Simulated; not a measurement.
# Sc3Au4, r2SCANh: a self-consistent calculation at fixed positions

Program: an electronic-structure code (development build), plane waves with its own PAW datasets. The cell is a crystal's, with a point defect. It was generated, and needn't be a real material.

## Input

Lengths are in Å, energies in eV and positions fractional. Keys for the starting density, mixing and convergence are left out.

```yaml
crystal:
  lattice:
    - [6.75199, 3.188183, -0.233212]
    - [-0.059697, 6.495761, -0.171112]
    - [-0.073828, -0.085556, 3.449264]
  atoms:
    - { symbol: Sc, position: [0.259526, 0.134966, 0.454501] }
    - { symbol: Sc, position: [0.259068, 0.624888, 0.445509] }
    - { symbol: Sc, position: [0.793489, 0.825578, 0.47448] }
    - { symbol: Au, position: [0.994912, 0.019232, 0.997905] }
    - { symbol: Au, position: [0.996712, 0.504624, 0.032598] }
    - { symbol: Au, position: [0.502917, 0.244035, 0.968433] }
    - { symbol: Au, position: [0.494528, 0.689233, 0.95271] }
kpoints:
  mp_grid: { grid: [2, 2, 3], shift: [0, 0, 0] }
magnetization:
  spin_polarized: false
scf:
  occupations: { method: methfessel_paxton, width: 0.021 }
hamiltonian:
  pseudopotentials: { kind: paw }
  xc: r2scanh
basis:
  ecutwfc: 500
```

## Result

The hybrid ran on the mesh above. Its free energy and density were then corrected to a 3×3×5 mesh, by adding the change that an r2SCAN run showed between the two meshes.

- Free energy: -59073.3384 eV per cell, -8439.0483 eV per atom (its zero depends on the PAW datasets)
- Valence electrons: 109
- k-points at the start of the run: 8
- Spin: not polarised

Electrons near each atom are the smooth valence density's integral over a sphere (radii in Å: Sc 1.40, Au 1.40). The spheres may overlap, only waves up to 11 Å⁻¹ are summed, and the values aren't ionic charges.

| Atom | Electrons |
|---|---|
| Sc 1 | 9.42 |
| Sc 2 | 9.60 |
| Sc 3 | 9.48 |
| Au 4 | 17.88 |
| Au 5 | 18.02 |
| Au 6 | 17.89 |
| Au 7 | 17.92 |

Long-wave Fourier components of the smooth valence density, as its integral over the cell times exp(-iG·r), in electrons:

| h k l | d, Å | Re | Im |
|---|---|---|---|
| 1 0 0 | 6.776 | 1.48 | -9.24 |
| 0 1 0 | 5.898 | -1.97 | 5.02 |
| 1 1 0 | 5.808 | -0.69 | 6.76 |
| 1 -1 0 | 3.742 | 11.2 | 2.30 |
| 2 1 0 | 3.674 | -11.7 | -5.77 |
| 0 0 1 | 3.443 | 31.3 | -1.54 |
| 2 0 0 | 3.388 | 32.2 | 7.09 |
| 1 2 0 | 3.244 | 26.6 | 5.97 |
| 1 0 -1 | 3.126 | 2.33 | 14.8 |
| 1 1 -1 | 3.050 | 7.51 | -8.62 |
| 1 0 1 | 3.017 | -3.27 | -1.94 |
| 0 1 -1 | 3.010 | -6.33 | -8.45 |
| 0 2 0 | 2.949 | -1.46 | -19.5 |
| 0 1 1 | 2.938 | -5.69 | -5.76 |

This state isn't known to be the ground state.
